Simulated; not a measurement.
# YOs2Si2, PBE: a self-consistent calculation at fixed positions

Program: an electronic-structure code (development build), plane waves with its own PAW datasets. The cell matches entry 1538234 of the Crystallography Open Database, at 1.021 times its volume per atom.

## Input

Lengths are in Å, energies in eV and positions fractional. Keys for the starting density, mixing and convergence are left out.

```yaml
crystal:
  lattice:
    - [0.0, 4.163914, 0.0]
    - [4.163914, 0.0, 0.0]
    - [2.081957, 2.081957, -4.878809]
  atoms:
    - { symbol: "Y", position: [0.0, 0.0, 0.0] }
    - { symbol: Os, position: [0.75, 0.25, 0.5] }
    - { symbol: Os, position: [0.25, 0.75, 0.5] }
    - { symbol: Si, position: [0.375, 0.375, 0.25] }
    - { symbol: Si, position: [0.625, 0.625, 0.75] }
kpoints:
  mp_grid: { grid: [5, 5, 4], shift: [0.0, 0.0, 0.0] }
magnetization:
  spin_polarized: false
scf:
  occupations: { method: fermi_dirac, width: 0.0405 }
  lower_state_search: "off"
hamiltonian:
  pseudopotentials: { kind: paw }
  xc: pbe
basis:
  ecutwfc: 420
```

## Result

- Free energy: -27892.9320 eV per cell, -5578.5864 eV per atom (its zero depends on the PAW datasets)
- Energy extrapolated to zero smearing: -27892.9235 eV per cell
- Valence electrons: 51
- k-points at the start of the run: 33
- Spin: not polarised

Electrons near each atom are the smooth valence density's integral over a sphere (radii in Å: Y 1.40, Os 1.40, Si 1.40). The spheres may overlap, only waves up to 11 Å⁻¹ are summed, and the values aren't ionic charges.

| Atom | Electrons |
|---|---|
| Y 1 | 8.85 |
| Os 2 | 15.09 |
| Os 3 | 15.09 |
| Si 4 | 4.06 |
| Si 5 | 4.06 |

Long-wave Fourier components of the smooth valence density, as its integral over the cell times exp(-iG·r), in electrons:

| h k l | d, Å | Re | Im |
|---|---|---|---|
| 0 0 1 | 4.879 | -17.7 | 0.00 |
| 0 1 0 | 3.830 | 4.07 | 0.00 |
| 0 1 1 | 3.830 | 4.07 | 0.00 |
| 1 0 0 | 3.830 | 4.07 | 0.00 |
| 1 0 1 | 3.830 | 4.07 | 0.00 |
| 1 1 1 | 2.944 | -10.7 | 0.00 |
| 1 -1 0 | 2.944 | -10.7 | 0.00 |
| 0 1 2 | 2.563 | 5.17 | 0.00 |
| 0 1 -1 | 2.563 | 5.17 | 0.00 |
| 1 0 2 | 2.563 | 5.17 | 0.00 |
| 1 0 -1 | 2.563 | 5.17 | 0.00 |
| 1 1 0 | 2.521 | 18.9 | 0.00 |
| 1 1 2 | 2.521 | 18.9 | 0.00 |
| 1 -1 1 | 2.521 | 18.9 | 0.00 |

This state isn't known to be the ground state.
